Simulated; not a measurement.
# O6Pb2Ti2, r2SCAN +U: a self-consistent calculation at fixed positions

Program: an electronic-structure code (development build), plane waves with its own PAW datasets. The cell matches entry 1521255 of the Crystallography Open Database, at 0.998 times its volume per atom.

## Input

Lengths are in Å, energies in eV and positions fractional. Keys for the starting density, mixing and convergence are left out.

```yaml
crystal:
  lattice:
    - [3.90184797, 3.90184797, 0.0]
    - [3.90184797, -3.90184797, 0.0]
    - [0.0, 0.0, 4.1326266]
  atoms:
    - { symbol: O, position: [0.25, 0.25, 0.613] }
    - { symbol: O, position: [0.75, 0.75, 0.613] }
    - { symbol: O, position: [0.25, 0.75, 0.613] }
    - { symbol: O, position: [0.75, 0.25, 0.613] }
    - { symbol: O, position: [0.0, 0.5, 0.1339] }
    - { symbol: O, position: [0.5, 0.0, 0.1339] }
    - { symbol: Pb, position: [0.0, 0.0, 0.0] }
    - { symbol: Pb, position: [0.5, 0.5, 0.0] }
    - { symbol: Ti, position: [0.0, 0.5, 0.5281] }
    - { symbol: Ti, position: [0.5, 0.0, 0.5281] }
kpoints:
  mp_grid: { grid: [3, 3, 4], shift: [0.0, 0.0, 0.0] }
magnetization:
  spin_polarized: true
scf:
  occupations: { method: methfessel_paxton, width: 0.0697 }
hamiltonian:
  pseudopotentials: { kind: paw }
  xc: r2scan
  hubbard:
    projectors: all-electron-ortho-atomic
    sites: [{ species: Ti, l: d, u_eff: 1.81 }]
basis:
  ecutwfc: 500
```

## Result

- Free energy: -32268.1254 eV per cell, -3226.8125 eV per atom (its zero depends on the PAW datasets)
- Energy extrapolated to zero smearing: -32268.1254 eV per cell
- Valence electrons: 88
- k-points at the start of the run: 9
- Spin: collinear, with every site's spin moment under 0.01 μB

Electrons near each atom are the smooth valence density's integral over a sphere (radii in Å: O 0.95, Pb 1.40, Ti 1.40). The spheres may overlap, only waves up to 11 Å⁻¹ are summed, and the values aren't ionic charges.

| Atom | Electrons |
|---|---|
| O 1 | 5.76 |
| O 2 | 5.76 |
| O 3 | 5.76 |
| O 4 | 5.76 |
| O 5 | 5.85 |
| O 6 | 5.85 |
| Pb 7 | 11.82 |
| Pb 8 | 11.82 |
| Ti 9 | 12.46 |
| Ti 10 | 12.46 |

Long-wave Fourier components of the smooth valence density, as its integral over the cell times exp(-iG·r), in electrons:

| h k l | d, Å | Re | Im |
|---|---|---|---|
| 0 0 1 | 4.133 | -6.98 | 8.82 |
| 1 1 0 | 3.902 | -8.62 | 0.00 |
| 1 -1 0 | 3.902 | -8.62 | 0.00 |
| 1 1 1 | 2.837 | 21.7 | 4.07 |
| 1 1 -1 | 2.837 | 21.7 | -4.07 |
| 1 -1 1 | 2.837 | 21.7 | 4.07 |
| 1 -1 -1 | 2.837 | 21.7 | -4.07 |
| 0 2 0 | 2.759 | 18.4 | 0.00 |
| 2 0 0 | 2.759 | 18.4 | 0.00 |
| 0 2 1 | 2.295 | 15.5 | -13.1 |
| 0 2 -1 | 2.295 | 15.5 | 13.1 |
| 2 0 1 | 2.295 | 15.5 | -13.1 |
| 2 0 -1 | 2.295 | 15.5 | 13.1 |
| 0 0 2 | 2.066 | 19.5 | -22.5 |

This state isn't known to be the ground state.
